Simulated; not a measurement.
# BaCoO3, a composed functional: a self-consistent calculation at fixed positions

Program: an electronic-structure code (development build), plane waves with its own PAW datasets. The cell is a known structure type with other elements put in, then strained and with its atoms displaced. It was generated, and needn't be a real material.

## Input

Lengths are in Å, energies in eV and positions fractional. Keys for the starting density, mixing and convergence are left out.

```yaml
crystal:
  lattice:
    - [3.800385, -0.033533, -0.033842]
    - [-0.033533, 3.945248, -0.057233]
    - [-0.033842, -0.057233, 3.770887]
  atoms:
    - { symbol: Ba, position: [0.484508, 0.494937, 0.490063] }
    - { symbol: Co, position: [0.005897, 0.014597, 0.96165], spin: 3.0 }
    - { symbol: O, position: [0.009439, 0.033764, 0.45616] }
    - { symbol: O, position: [0.532175, 0.969597, 0.006886] }
    - { symbol: O, position: [0.984598, 0.542759, 0.990639] }
kpoints:
  mp_grid: { grid: [5, 5, 5], shift: [0, 0, 0] }
magnetization:
  spin_polarized: true
scf:
  occupations: { method: fermi_dirac, width: 0.0163 }
hamiltonian:
  pseudopotentials: { kind: paw }
  xc: { exchange: pbe, correlation: pbe, exx: { coeff: 0.102 } }
basis:
  ecutwfc: 420
```

## Result

- Free energy: -12778.2343 eV per cell, -2555.6469 eV per atom (its zero depends on the PAW datasets)
- Energy extrapolated to zero smearing: -12778.2343 eV per cell
- Valence electrons: 45
- k-points at the start of the run: 63
- Spin: collinear
- Total spin moment of the cell: about 2.1 μB

Electrons near each atom are the smooth valence density's integral over a sphere (radii in Å: Ba 1.40, Co 1.39, O 0.95). The spheres may overlap, only waves up to 11 Å⁻¹ are summed, and the values aren't ionic charges. The spin moments are the program's own, from other spheres that don't overlap.

| Atom | Electrons | Spin moment, μB |
|---|---|---|
| Ba 1 | 7.53 | 0.02 |
| Co 2 | 17.71 | 1.68 |
| O 3 | 5.69 | 0.15 |
| O 4 | 5.68 | 0.05 |
| O 5 | 5.67 | 0.01 |

Long-wave Fourier components of the smooth valence density, as the integral over the cell of the density times exp(-iG·r), in electrons:

| h k l | d, Å | Re | Im |
|---|---|---|---|
| 0 1 0 | 3.943 | 13.6 | -0.16 |
| 1 0 0 | 3.800 | 13.7 | 0.22 |
| 0 0 1 | 3.769 | 13.5 | 1.66 |
| 0 1 -1 | 2.766 | 10.4 | 0.39 |
| 1 -1 0 | 2.761 | 11.0 | 1.59 |
| 1 1 0 | 2.712 | 10.1 | -1.50 |
| 1 0 -1 | 2.701 | 10.1 | -0.92 |
| 0 1 1 | 2.685 | 10.1 | 3.23 |
| 1 0 1 | 2.652 | 10.0 | 3.54 |
| 1 1 -1 | 2.237 | -1.73 | -1.36 |
| 1 -1 1 | 2.235 | -1.14 | 1.42 |
| 1 -1 -1 | 2.219 | -1.35 | -1.36 |
| 1 1 1 | 2.167 | -1.32 | 1.44 |
| 0 2 0 | 1.972 | 18.0 | -3.32 |

This state isn't known to be the ground state. A hybrid can settle in a wrong state on a partly filled d or f shell, so these values are doubtful.
